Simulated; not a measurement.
# Se4Cu2Al2S, PBE: a self-consistent calculation at fixed positions

Program: an electronic-structure code (development build), plane waves with its own PAW datasets. The cell is a crystal's, with a point defect. It was generated, and needn't be a real material.

## Input

Lengths are in Å, energies in eV and positions fractional. Keys for the starting density, mixing and convergence are left out.

```yaml
crystal:
  lattice:
    - [0.013467, 5.907295, -0.001727]
    - [5.943213, 0.013467, -0.015991]
    - [2.993887, 2.962059, -5.776875]
  atoms:
    - { symbol: Se, position: [0.375822, 0.374844, 0.757734] }
    - { symbol: Se, position: [0.608838, 0.120633, 0.256621] }
    - { symbol: Se, position: [0.877206, 0.863675, 0.746267] }
    - { symbol: Se, position: [0.128874, 0.620989, 0.246966] }
    - { symbol: Cu, position: [0.984593, 0.98238, 0.004178] }
    - { symbol: Cu, position: [0.741202, 0.24072, 0.519075] }
    - { symbol: Al, position: [0.508242, 0.489841, 0.00436] }
    - { symbol: Al, position: [0.245011, 0.753043, 0.489058] }
    - { symbol: S, position: [0.66464, 0.812191, 0.542026] }
kpoints:
  mp_grid: { grid: [4, 4, 3], shift: [0.0, 0.0, 0.0] }
magnetization:
  spin_polarized: false
scf:
  occupations: { method: fermi_dirac }
  lower_state_search: "off"
hamiltonian:
  pseudopotentials: { kind: paw }
  xc: pbe
basis:
  ecutwfc: 420
```

## Result

- Free energy: -37103.8480 eV per cell, -4122.6498 eV per atom (its zero depends on the PAW datasets)
- Energy extrapolated to zero smearing: -37103.7886 eV per cell
- Valence electrons: 114
- k-points at the start of the run: 26
- Spin: not polarised

Electrons near each atom are the smooth valence density's integral over a sphere (radii in Å: Se 1.40, Cu 1.40, Al 1.40, S 1.32). The spheres may overlap, only waves up to 11 Å⁻¹ are summed, and the values aren't ionic charges.

| Atom | Electrons |
|---|---|
| Se 1 | 15.08 |
| Se 2 | 15.29 |
| Se 3 | 15.19 |
| Se 4 | 15.07 |
| Cu 5 | 18.34 |
| Cu 6 | 18.41 |
| Al 7 | 2.11 |
| Al 8 | 2.05 |
| S 9 | 5.55 |

Long-wave Fourier components of the smooth valence density, as its integral over the cell times exp(-iG·r), in electrons:

| h k l | d, Å | Re | Im |
|---|---|---|---|
| 0 0 1 | 5.768 | -4.39 | 2.72 |
| 0 1 1 | 5.295 | 12.0 | 12.5 |
| 0 1 0 | 5.272 | 17.5 | -8.87 |
| 1 0 1 | 5.259 | 14.2 | -18.6 |
| 1 0 0 | 5.257 | 11.1 | 19.8 |
| 1 1 1 | 4.199 | 3.81 | 3.54 |
| 1 -1 0 | 4.180 | 2.32 | 1.20 |
| 1 1 2 | 3.402 | 29.8 | -45.0 |
| 1 -1 -1 | 3.390 | 30.5 | -47.6 |
| 1 1 0 | 3.388 | 26.3 | 51.1 |
| 1 -1 1 | 3.379 | 30.6 | 42.1 |
| 0 1 2 | 3.236 | 16.7 | -12.4 |
| 1 0 2 | 3.224 | 18.4 | 16.9 |
| 1 0 -1 | 3.222 | 19.9 | -16.4 |

This state isn't known to be the ground state.
